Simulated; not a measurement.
# Rh3EuB, PBE: a self-consistent calculation at fixed positions

Program: an electronic-structure code (development build), plane waves with its own PAW datasets. The cell is strained, with displaced atoms. It was generated, and needn't be a real material.

## Input

Lengths are in Å, energies in eV and positions fractional. Keys for the starting density, mixing and convergence are left out.

```yaml
crystal:
  lattice:
    - [4.119435, -0.008344, -0.003888]
    - [-0.008344, 4.138799, -0.012164]
    - [-0.003888, -0.012164, 4.055533]
  atoms:
    - { symbol: Rh, position: [0.992857, 0.519182, 0.495862] }
    - { symbol: Rh, position: [0.510336, 0.999646, 0.512723] }
    - { symbol: Rh, position: [0.486803, 0.494927, 0.007499] }
    - { symbol: Eu, position: [0.989154, 0.998982, 0.998049] }
    - { symbol: B, position: [0.489687, 0.497521, 0.499126] }
kpoints:
  mp_grid: { grid: [5, 4, 5], shift: [0.5, 0.5, 0.5] }
magnetization:
  spin_polarized: true
scf:
  occupations: { method: fermi_dirac }
hamiltonian:
  pseudopotentials: { kind: paw }
  xc: pbe
basis:
  ecutwfc: 420
```

## Result

- Free energy: -28133.2460 eV per cell, -5626.6492 eV per atom (its zero depends on the PAW datasets)
- Energy extrapolated to zero smearing: -28133.1128 eV per cell
- Valence electrons: 71
- k-points at the start of the run: 50
- Spin: collinear
- Total spin moment of the cell: about 6.1 μB

Electrons near each atom are the smooth valence density's integral over a sphere (radii in Å: Rh 1.40, Eu 1.40, B 1.15). The spheres may overlap, only waves up to 11 Å⁻¹ are summed, and the values aren't ionic charges. The spin moments are the program's own, from other spheres that don't overlap.

| Atom | Electrons | Spin moment, μB |
|---|---|---|
| Rh 1 | 16.61 | -0.11 |
| Rh 2 | 16.60 | -0.11 |
| Rh 3 | 16.65 | -0.10 |
| Eu 4 | 15.05 | 6.30 |
| B 5 | 3.65 | 0.00 |

Long-wave Fourier components of the smooth valence density, as its integral over the cell times exp(-iG·r), in electrons:

| h k l | d, Å | Re | Im |
|---|---|---|---|
| 0 1 0 | 4.139 | -2.81 | 1.25 |
| 1 0 0 | 4.119 | -2.88 | 1.06 |
| 0 0 1 | 4.056 | -2.86 | 0.22 |
| 1 -1 0 | 2.926 | 0.37 | 0.16 |
| 1 1 0 | 2.914 | 0.18 | 3.46 |
| 0 1 -1 | 2.905 | 0.18 | -3.25 |
| 1 0 -1 | 2.893 | 0.29 | -0.80 |
| 0 1 1 | 2.888 | 0.20 | 0.20 |
| 1 0 1 | 2.887 | 0.10 | -1.75 |
| 1 -1 1 | 2.376 | 31.7 | 0.90 |
| 1 1 -1 | 2.373 | 31.7 | 1.05 |
| 1 -1 -1 | 2.369 | 31.7 | 2.44 |
| 1 1 1 | 2.360 | 31.5 | -0.49 |
| 0 2 0 | 2.069 | 27.6 | -1.09 |

This state isn't known to be the ground state.
